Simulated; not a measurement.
# B2HoZr3, a composed functional +U: a self-consistent calculation at fixed positions

Program: an electronic-structure code (development build), plane waves with its own PAW datasets. The cell is a known structure type with other elements put in, at an estimated volume. It was generated, and needn't be a real material.

## Input

Lengths are in Å, energies in eV and positions fractional. Keys for the starting density, mixing and convergence are left out.

```yaml
crystal:
  lattice:
    - [2.84249037, 4.91784246, 0.0]
    - [2.84249037, -4.91784246, 0.0]
    - [0.02150701, 0.0, -3.24325405]
  symmetry: { detect: false, time_reversal: true }
  atoms:
    - { symbol: B, position: [0.332, 0.668, 0.0] }
    - { symbol: B, position: [0.668, 0.332, 0.0] }
    - { symbol: Ho, position: [0.0, 0.0, 0.0] }
    - { symbol: Zr, position: [0.5, 0.0, 0.5] }
    - { symbol: Zr, position: [0.0, 0.5, 0.5] }
    - { symbol: Zr, position: [0.5, 0.5, 0.5] }
kpoints:
  mp_grid: { grid: [4, 4, 6], shift: [0.5, 0.5, 0.0] }
magnetization:
  spin_polarized: false
scf:
  occupations: { method: gaussian, width: 0.0112 }
hamiltonian:
  pseudopotentials: { kind: paw }
  xc: { exchange: b88, correlation: lda }
  hubbard:
    projectors: all-electron-ortho-atomic
    sites: [{ species: Ho, l: f, u_eff: 5.61 }]
basis:
  ecutwfc: 420
```

## Result

- Free energy: -24470.9172 eV per cell, -4078.4862 eV per atom (its zero depends on the PAW datasets)
- Energy extrapolated to zero smearing: -24470.9170 eV per cell
- Valence electrons: 63
- k-points at the start of the run: 48
- Spin: not polarised

Electrons near each atom are the smooth valence density's integral over a sphere (radii in Å: B 1.15, Ho 1.40, Zr 1.40). The spheres may overlap, only waves up to 11 Å⁻¹ are summed, and the values aren't ionic charges.

| Atom | Electrons |
|---|---|
| B 1 | 3.24 |
| B 2 | 3.24 |
| Ho 3 | 19.12 |
| Zr 4 | 10.66 |
| Zr 5 | 10.66 |
| Zr 6 | 10.64 |

Eigenvalues of the Hubbard occupation matrices (for one spin):

- Ho 3 4f: 0.01 0.25 1.00 1.00 1.00 1.00 1.00

Long-wave Fourier components of the smooth valence density, as its integral over the cell times exp(-iG·r), in electrons:

| h k l | d, Å | Re | Im |
|---|---|---|---|
| 0 1 0 | 4.922 | 5.96 | 0.00 |
| 1 0 0 | 4.922 | 5.96 | 0.00 |
| 1 -1 0 | 4.918 | 5.85 | 0.00 |
| 0 0 1 | 3.243 | -2.13 | 0.00 |
| 1 1 0 | 2.842 | 10.4 | 0.00 |
| 1 -2 0 | 2.840 | 10.4 | 0.00 |
| 2 -1 0 | 2.840 | 10.4 | 0.00 |
| 0 1 1 | 2.715 | 16.6 | 0.00 |
| 1 0 1 | 2.715 | 16.6 | 0.00 |
| 1 -1 1 | 2.708 | 16.5 | 0.00 |
| 1 -1 -1 | 2.708 | 16.5 | 0.00 |
| 0 1 -1 | 2.701 | 16.6 | 0.00 |
| 1 0 -1 | 2.701 | 16.5 | 0.00 |
| 0 2 0 | 2.461 | 24.3 | 0.00 |

This state isn't known to be the ground state.
